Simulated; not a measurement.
# F6CuSnO, RPBE: a self-consistent calculation at fixed positions

Program: an electronic-structure code (development build), plane waves with its own PAW datasets. The cell is a crystal's, with a point defect. It was generated, and needn't be a real material.

## Input

Lengths are in Å, energies in eV and positions fractional. Keys for the starting density, mixing and convergence are left out.

```yaml
crystal:
  lattice:
    - [2.614436, 4.421107, 0.016819]
    - [-2.561648, 4.39063, 0.110095]
    - [-2.663005, 1.51918, 4.664583]
  atoms:
    - { symbol: F, position: [0.421988, 0.558119, 0.24319] }
    - { symbol: F, position: [0.016998, 0.185781, 0.250029] }
    - { symbol: F, position: [0.807673, 0.774924, 0.248661] }
    - { symbol: F, position: [0.588066, 0.431117, 0.758945] }
    - { symbol: F, position: [0.97021, 0.819712, 0.745556] }
    - { symbol: F, position: [0.189761, 0.225551, 0.749966] }
    - { symbol: Cu, position: [0.512897, 0.997872, 0.504647] }
    - { symbol: Sn, position: [0.979427, 0.005315, 0.001159] }
    - { symbol: O, position: [0.878114, 0.349071, 0.48301] }
kpoints:
  mp_grid: { grid: [4, 5, 4], shift: [0.5, 0.0, 0.5] }
magnetization:
  spin_polarized: false
scf:
  occupations: { method: fermi_dirac, width: 0.0103 }
  lower_state_search: "off"
hamiltonian:
  pseudopotentials: { kind: paw }
  xc: rpbe
total_charge: -2
basis:
  ecutwfc: 420
```

## Result

- Free energy: -18067.7097 eV per cell, -2007.5233 eV per atom (its zero depends on the PAW datasets)
- Energy extrapolated to zero smearing: -18067.7074 eV per cell
- Valence electrons: 83
- k-points at the start of the run: 40
- Spin: not polarised

Electrons near each atom are the smooth valence density's integral over a sphere (radii in Å: F 0.96, Cu 1.40, Sn 1.40, O 0.95). The spheres may overlap, only waves up to 11 Å⁻¹ are summed, and the values aren't ionic charges.

| Atom | Electrons |
|---|---|
| F 1 | 6.77 |
| F 2 | 6.77 |
| F 3 | 6.86 |
| F 4 | 6.86 |
| F 5 | 6.77 |
| F 6 | 6.80 |
| Cu 7 | 18.22 |
| Sn 8 | 13.39 |
| O 9 | 5.60 |

Long-wave Fourier components of the smooth valence density, as its integral over the cell times exp(-iG·r), in electrons:

| h k l | d, Å | Re | Im |
|---|---|---|---|
| 0 0 1 | 4.593 | -11.0 | -0.08 |
| 0 1 1 | 4.281 | 1.41 | 4.56 |
| 1 0 0 | 4.244 | 3.46 | 7.06 |
| 1 1 0 | 4.160 | -0.55 | -3.03 |
| 1 0 -1 | 3.788 | 17.3 | -2.79 |
| 1 1 1 | 3.761 | 20.3 | 3.77 |
| 0 1 0 | 3.654 | 17.9 | -4.64 |
| 0 1 2 | 2.784 | 24.5 | -4.78 |
| 1 0 1 | 2.710 | 21.0 | -3.57 |
| 1 1 -1 | 2.676 | 24.9 | 4.42 |
| 1 -1 -1 | 2.587 | 10.4 | -0.72 |
| 2 1 0 | 2.567 | 8.97 | -2.58 |
| 1 2 1 | 2.540 | 12.5 | -2.33 |
| 1 1 2 | 2.367 | -8.48 | -1.31 |

This state isn't known to be the ground state.
